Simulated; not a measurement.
# Sn2Zr6, a composed functional: a self-consistent calculation at fixed positions

Program: an electronic-structure code (development build), plane waves with its own PAW datasets. The cell is disordered. It was generated, and needn't be a real material.

## Input

Lengths are in Å, energies in eV and positions fractional. Keys for the starting density, mixing and convergence are left out.

```yaml
crystal:
  lattice:
    - [5.233955, 0.249629, 0.320271]
    - [-0.4432, 6.04125, 0.341436]
    - [-0.632011, -1.259938, 6.09028]
  atoms:
    - { symbol: Sn, position: [0.317596, 0.272516, 0.85079] }
    - { symbol: Sn, position: [0.239175, 0.550748, 0.309781] }
    - { symbol: Zr, position: [0.92781, 0.129238, 0.183343] }
    - { symbol: Zr, position: [0.42492, 0.998276, 0.386272] }
    - { symbol: Zr, position: [0.329751, 0.719288, 0.765182] }
    - { symbol: Zr, position: [0.727895, 0.435566, 0.547589] }
    - { symbol: Zr, position: [0.877205, 0.0009, 0.700807] }
    - { symbol: Zr, position: [0.843221, 0.640048, 0.012422] }
kpoints:
  mp_grid: { grid: [4, 3, 3], shift: [0.0, 0.0, 0.0] }
magnetization:
  spin_polarized: false
scf:
  occupations: { method: tetrahedron }
  lower_state_search: "off"
hamiltonian:
  pseudopotentials: { kind: paw }
  xc: { exchange: { b88: 0.52, slater: 0.48 }, correlation: pbesol }
basis:
  ecutwfc: 420
```

## Result

- Free energy: -36651.3317 eV per cell, -4581.4165 eV per atom (its zero depends on the PAW datasets)
- Valence electrons: 100
- k-points at the start of the run: 19
- Spin: not polarised

Electrons near each atom are the smooth valence density's integral over a sphere (radii in Å: Sn 1.40, Zr 1.40). The spheres may overlap, only waves up to 11 Å⁻¹ are summed, and the values aren't ionic charges.

| Atom | Electrons |
|---|---|
| Sn 1 | 12.34 |
| Sn 2 | 12.46 |
| Zr 3 | 10.08 |
| Zr 4 | 10.05 |
| Zr 5 | 10.11 |
| Zr 6 | 10.08 |
| Zr 7 | 10.09 |
| Zr 8 | 10.03 |

Long-wave Fourier components of the smooth valence density, as its integral over the cell times exp(-iG·r), in electrons:

| h k l | d, Å | Re | Im |
|---|---|---|---|
| 0 0 1 | 6.182 | -2.46 | 4.44 |
| 0 1 0 | 6.006 | -3.76 | -1.77 |
| 1 0 0 | 5.241 | 2.17 | -6.72 |
| 0 1 -1 | 4.644 | -1.16 | -1.40 |
| 1 0 -1 | 4.109 | 10.3 | 4.09 |
| 0 1 1 | 4.035 | -2.17 | 2.21 |
| 1 -1 0 | 4.008 | 1.01 | 5.99 |
| 1 0 1 | 3.894 | 7.25 | -5.76 |
| 1 1 0 | 3.892 | 3.73 | 4.37 |
| 1 1 -1 | 3.508 | -8.67 | 1.80 |
| 1 -1 1 | 3.445 | 20.1 | 10.2 |
| 1 -1 -1 | 3.286 | 6.87 | -11.8 |
| 1 1 1 | 3.115 | -9.09 | 5.96 |
| 0 0 2 | 3.091 | -11.8 | 8.52 |

This state isn't known to be the ground state.
